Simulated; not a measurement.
# Ni4As4, r2SCAN: a self-consistent calculation at fixed positions

Program: an electronic-structure code (development build), plane waves with its own PAW datasets. The cell is a known structure type with other elements put in, at an estimated volume. It was generated, and needn't be a real material.

## Input

Lengths are in Å, energies in eV and positions fractional. Keys for the starting density, mixing and convergence are left out.

```yaml
crystal:
  lattice:
    - [5.594551, 0.0, 0.0]
    - [0.0, 3.616551, 0.0]
    - [0.0, 0.0, 5.951609]
  atoms:
    - { symbol: Ni, position: [0.9995, 0.25, 0.1908] }
    - { symbol: Ni, position: [0.5005, 0.75, 0.6908] }
    - { symbol: Ni, position: [0.4995, 0.25, 0.3092] }
    - { symbol: Ni, position: [0.0005, 0.75, 0.8092] }
    - { symbol: As, position: [0.185, 0.25, 0.59] }
    - { symbol: As, position: [0.315, 0.75, 0.09] }
    - { symbol: As, position: [0.685, 0.25, 0.91] }
    - { symbol: As, position: [0.815, 0.75, 0.41] }
kpoints:
  mp_grid: { grid: [3, 5, 3], shift: [0.5, 0.5, 0.0] }
magnetization:
  spin_polarized: false
scf:
  occupations: { method: fermi_dirac }
  lower_state_search: "off"
hamiltonian:
  pseudopotentials: { kind: paw }
  xc: r2scan
basis:
  ecutwfc: 500
```

## Result

- Free energy: -42840.8239 eV per cell, -5355.1030 eV per atom (its zero depends on the PAW datasets)
- Energy extrapolated to zero smearing: -42840.7364 eV per cell
- Valence electrons: 132
- k-points at the start of the run: 12
- Spin: not polarised

Electrons near each atom are the smooth valence density's integral over a sphere (radii in Å: Ni 1.38, As 1.40). The spheres may overlap, only waves up to 11 Å⁻¹ are summed, and the values aren't ionic charges.

| Atom | Electrons |
|---|---|
| Ni 1 | 17.69 |
| Ni 2 | 17.69 |
| Ni 3 | 17.69 |
| Ni 4 | 17.69 |
| As 5 | 14.15 |
| As 6 | 14.15 |
| As 7 | 14.15 |
| As 8 | 14.15 |

Long-wave Fourier components of the smooth valence density, as the integral over the cell of the density times exp(-iG·r), in electrons:

| h k l | d, Å | Re | Im |
|---|---|---|---|
| 1 0 1 | 4.076 | 6.43 | 0.00 |
| 1 0 -1 | 4.076 | 6.43 | 0.00 |
| 0 1 1 | 3.091 | -29.6 | 0.00 |
| 0 1 -1 | 3.091 | 29.6 | 0.00 |
| 0 0 2 | 2.976 | -23.0 | 0.00 |
| 2 0 0 | 2.797 | 26.5 | 0.00 |
| 1 1 1 | 2.705 | 29.0 | 0.00 |
| 1 1 -1 | 2.705 | 29.0 | 0.00 |
| 1 -1 1 | 2.705 | -29.0 | 0.00 |
| 1 -1 -1 | 2.705 | -29.0 | 0.00 |
| 1 0 2 | 2.627 | -30.1 | 0.00 |
| 1 0 -2 | 2.627 | 30.1 | 0.00 |
| 2 0 1 | 2.532 | 14.3 | 0.00 |
| 2 0 -1 | 2.532 | -14.3 | 0.00 |

This state isn't known to be the ground state. Spin polarisation was switched off, and a magnetic state may lie much lower.
